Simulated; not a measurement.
# Cu2Al2O4, PBE +U: a self-consistent calculation at fixed positions

Program: an electronic-structure code (development build), plane waves with its own PAW datasets. The cell is strained, with displaced atoms. It was generated, and needn't be a real material.

## Input

Lengths are in Å, energies in eV and positions fractional. Keys for the starting density, mixing and convergence are left out.

```yaml
crystal:
  lattice:
    - [2.877613, -0.006978, 0.020657]
    - [-1.44485, 2.507078, 0.024789]
    - [0.082603, 0.162153, 11.441828]
  atoms:
    - { symbol: Cu, position: [0.324673, 0.667925, 0.255236] }
    - { symbol: Cu, position: [0.672015, 0.340027, 0.755228] }
    - { symbol: Al, position: [0.002248, 0.987334, 0.996914] }
    - { symbol: Al, position: [0.010379, 0.012946, 0.487304] }
    - { symbol: O, position: [0.334636, 0.707342, 0.075204] }
    - { symbol: O, position: [0.696867, 0.369469, 0.586217] }
    - { symbol: O, position: [0.312001, 0.669622, 0.402882] }
    - { symbol: O, position: [0.689664, 0.29976, 0.918964] }
kpoints:
  mp_grid: { grid: [7, 7, 2], shift: [0.0, 0.0, 0.5] }
magnetization:
  spin_polarized: true
scf:
  occupations: { method: fermi_dirac, width: 0.026 }
hamiltonian:
  pseudopotentials: { kind: paw }
  xc: pbe
  hubbard:
    projectors: all-electron-ortho-atomic
    sites: [{ species: Cu, l: d, u_eff: 2.11 }]
basis:
  ecutwfc: 420
```

## Result

- Free energy: -16599.8264 eV per cell, -2074.9783 eV per atom (its zero depends on the PAW datasets)
- Energy extrapolated to zero smearing: -16599.8264 eV per cell
- Valence electrons: 68
- k-points at the start of the run: 49
- Spin: collinear, with every site's spin moment under 0.01 μB

Electrons near each atom are the smooth valence density's integral over a sphere (radii in Å: Cu 1.40, Al 1.40, O 0.95). The spheres may overlap, only waves up to 11 Å⁻¹ are summed, and the values aren't ionic charges.

| Atom | Electrons |
|---|---|
| Cu 1 | 19.14 |
| Cu 2 | 18.75 |
| Al 3 | 4.23 |
| Al 4 | 3.40 |
| O 5 | 5.86 |
| O 6 | 5.76 |
| O 7 | 5.95 |
| O 8 | 5.89 |

Long-wave Fourier components of the smooth valence density, as the integral over the cell of the density times exp(-iG·r), in electrons:

| h k l | d, Å | Re | Im |
|---|---|---|---|
| 0 0 1 | 11.438 | 0.55 | -0.28 |
| 0 0 2 | 5.719 | -20.4 | 3.10 |
| 0 0 3 | 3.812 | 2.61 | 0.09 |
| 0 0 4 | 2.859 | 20.0 | -4.73 |
| 0 1 0 | 2.503 | -20.2 | 0.98 |
| 1 -1 0 | 2.500 | -23.7 | -0.59 |
| 1 0 0 | 2.489 | -18.1 | 0.19 |
| 0 1 1 | 2.459 | 31.2 | -1.95 |
| 1 0 1 | 2.446 | -31.1 | 0.91 |
| 1 -1 -1 | 2.443 | -29.6 | -1.01 |
| 1 -1 1 | 2.442 | 26.7 | 1.02 |
| 0 1 -1 | 2.431 | -27.3 | -0.03 |
| 1 0 -1 | 2.419 | 29.4 | 0.63 |
| 0 1 2 | 2.317 | 10.6 | -0.72 |

This state isn't known to be the ground state.
